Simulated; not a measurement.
# CrN2Cd2, a composed functional: a self-consistent calculation at fixed positions

Program: an electronic-structure code (development build), plane waves with its own PAW datasets. The cell is a known structure type with other elements put in, at an estimated volume. It was generated, and needn't be a real material.

## Input

Lengths are in Å, energies in eV and positions fractional. Keys for the starting density, mixing and convergence are left out.

```yaml
crystal:
  lattice:
    - [1.75154911, 3.03376624, 0.0]
    - [-1.75154911, 3.03376624, 0.0]
    - [0.0, 0.0, 6.03111743]
  atoms:
    - { symbol: Cr, position: [0.0, 0.0, 0.0] }
    - { symbol: "N", position: [0.33333, 0.33334, 0.2759] }
    - { symbol: "N", position: [0.66667, 0.66666, 0.7241] }
    - { symbol: Cd, position: [0.33333, 0.33334, 0.622] }
    - { symbol: Cd, position: [0.66667, 0.66666, 0.378] }
kpoints:
  mp_grid: { grid: [6, 6, 3], shift: [0.0, 0.0, 0.5] }
magnetization:
  spin_polarized: false
scf:
  occupations: { method: fermi_dirac, width: 0.0178 }
  lower_state_search: "off"
hamiltonian:
  pseudopotentials: { kind: paw }
  xc:
    exchange: { pbe: { weight: 1.0, kappa: 0.844, mu: 0.2773 } }
    correlation: { pbe: { weight: 1.0, beta: 0.0482 } }
basis:
  ecutwfc: 420
```

## Result

- Free energy: -20785.4986 eV per cell, -4157.0997 eV per atom (its zero depends on the PAW datasets)
- Energy extrapolated to zero smearing: -20785.4932 eV per cell
- Valence electrons: 64
- k-points at the start of the run: 17
- Spin: not polarised

Electrons near each atom are the smooth valence density's integral over a sphere (radii in Å: Cr 1.40, N 1.02, Cd 1.40). The spheres may overlap, only waves up to 11 Å⁻¹ are summed, and the values aren't ionic charges.

| Atom | Electrons |
|---|---|
| Cr 1 | 12.76 |
| N 2 | 4.90 |
| N 3 | 4.90 |
| Cd 4 | 19.58 |
| Cd 5 | 19.58 |

Long-wave Fourier components of the smooth valence density, as its integral over the cell times exp(-iG·r), in electrons:

| h k l | d, Å | Re | Im |
|---|---|---|---|
| 0 0 1 | 6.031 | -14.7 | 0.00 |
| 0 1 0 | 3.034 | -7.67 | 0.00 |
| 1 0 0 | 3.034 | -7.67 | 0.00 |
| 1 1 0 | 3.034 | -7.67 | 0.00 |
| 0 0 2 | 3.016 | 3.84 | 0.00 |
| 0 1 1 | 2.710 | 27.9 | 0.00 |
| 0 1 -1 | 2.710 | 8.61 | 0.00 |
| 1 0 1 | 2.710 | 27.9 | 0.00 |
| 1 0 -1 | 2.710 | 8.61 | 0.00 |
| 1 1 1 | 2.710 | 8.61 | 0.00 |
| 1 1 -1 | 2.710 | 27.9 | 0.00 |
| 0 1 2 | 2.139 | -7.18 | 0.00 |
| 0 1 -2 | 2.139 | 25.0 | 0.00 |
| 1 0 2 | 2.139 | -7.18 | 0.00 |

This state isn't known to be the ground state.
